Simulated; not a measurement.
# Pr2O2I2, PBE with spin-orbit coupling: a self-consistent calculation at fixed positions

Program: an electronic-structure code (development build), plane waves with its own PAW datasets. The cell is strained, with displaced atoms. It was generated, and needn't be a real material.

## Input

Lengths are in Å, energies in eV and positions fractional. Keys for the starting density, mixing and convergence are left out.

```yaml
crystal:
  lattice:
    - [4.059772, -0.009632, -0.010337]
    - [-0.009632, 4.076435, -0.007976]
    - [-0.023179, -0.017885, 9.156637]
  atoms:
    - { symbol: Pr, position: [0.978831, 0.494634, 0.137222], spin: 2, spin_axis: [-0.00253, -0.00195, 0.99999] }
    - { symbol: Pr, position: [0.501591, 0.992732, 0.874545], spin: 2, spin_axis: [-0.00253, -0.00195, 0.99999] }
    - { symbol: O, position: [0.989476, 0.996928, 0.002288] }
    - { symbol: O, position: [0.491497, 0.515134, 0.002246] }
    - { symbol: I, position: [0.985082, 0.510445, 0.672484] }
    - { symbol: I, position: [0.487825, 0.005697, 0.329865] }
kpoints:
  mp_grid: { grid: [5, 5, 2], shift: [0.0, 0.0, 0.5] }
magnetization:
  noncollinear: true
  spin_orbit: true
scf:
  occupations: { method: fermi_dirac }
hamiltonian:
  pseudopotentials: { kind: paw_fr }
  xc: pbe
basis:
  ecutwfc: 420
```

## Result

- Free energy: -30060.0379 eV per cell, -5010.0063 eV per atom (its zero depends on the PAW datasets)
- Energy extrapolated to zero smearing: -30059.8919 eV per cell
- Valence electrons: 72
- k-points at the start of the run: 50
- Spin: spinor wavefunctions
- Total spin moment of the cell: about (-0.7, 0.4, 3.6) μB

Electrons near each atom are the smooth valence density's integral over a sphere (radii in Å: Pr 1.40, O 0.95, I 1.40). The spheres may overlap, only waves up to 11 Å⁻¹ are summed, and the values aren't ionic charges. The spin moments are the program's own, under a smooth weight round each atom that overlaps its neighbours', so an atom can show some of a neighbour's spin and they needn't add up to the total.

| Atom | Electrons | Spin moment (x, y, z), μB |
|---|---|---|
| Pr 1 | 10.44 | -0.32, 0.12, 1.70 |
| Pr 2 | 10.47 | -0.30, 0.24, 1.64 |
| O 3 | 5.69 | 0.00, 0.00, 0.01 |
| O 4 | 5.69 | 0.00, 0.00, 0.01 |
| I 5 | 15.14 | 0.00, 0.00, -0.01 |
| I 6 | 15.14 | 0.00, 0.00, -0.01 |

Long-wave Fourier components of the smooth valence density, as its integral over the cell times exp(-iG·r), in electrons:

| h k l | d, Å | Re | Im |
|---|---|---|---|
| 0 0 1 | 9.156 | 12.3 | -0.62 |
| 0 0 2 | 4.578 | -5.16 | -0.01 |
| 0 1 0 | 4.076 | 0.03 | 1.07 |
| 1 0 0 | 4.060 | -0.08 | 1.41 |
| 0 1 -1 | 3.729 | 1.74 | 10.9 |
| 0 1 1 | 3.719 | -1.24 | -9.89 |
| 1 0 -1 | 3.718 | 0.84 | -9.71 |
| 1 0 1 | 3.704 | -1.39 | 11.0 |
| 0 0 3 | 3.052 | 20.5 | 0.18 |
| 0 1 -2 | 3.050 | 0.69 | -28.3 |
| 1 0 -2 | 3.045 | -3.25 | 28.3 |
| 0 1 2 | 3.038 | 1.54 | 28.9 |
| 1 0 2 | 3.030 | 1.06 | -28.5 |
| 1 -1 0 | 2.883 | -21.1 | -2.01 |

This state isn't known to be the ground state. An open f shell has many self-consistent states, and a run often ends in a higher one.
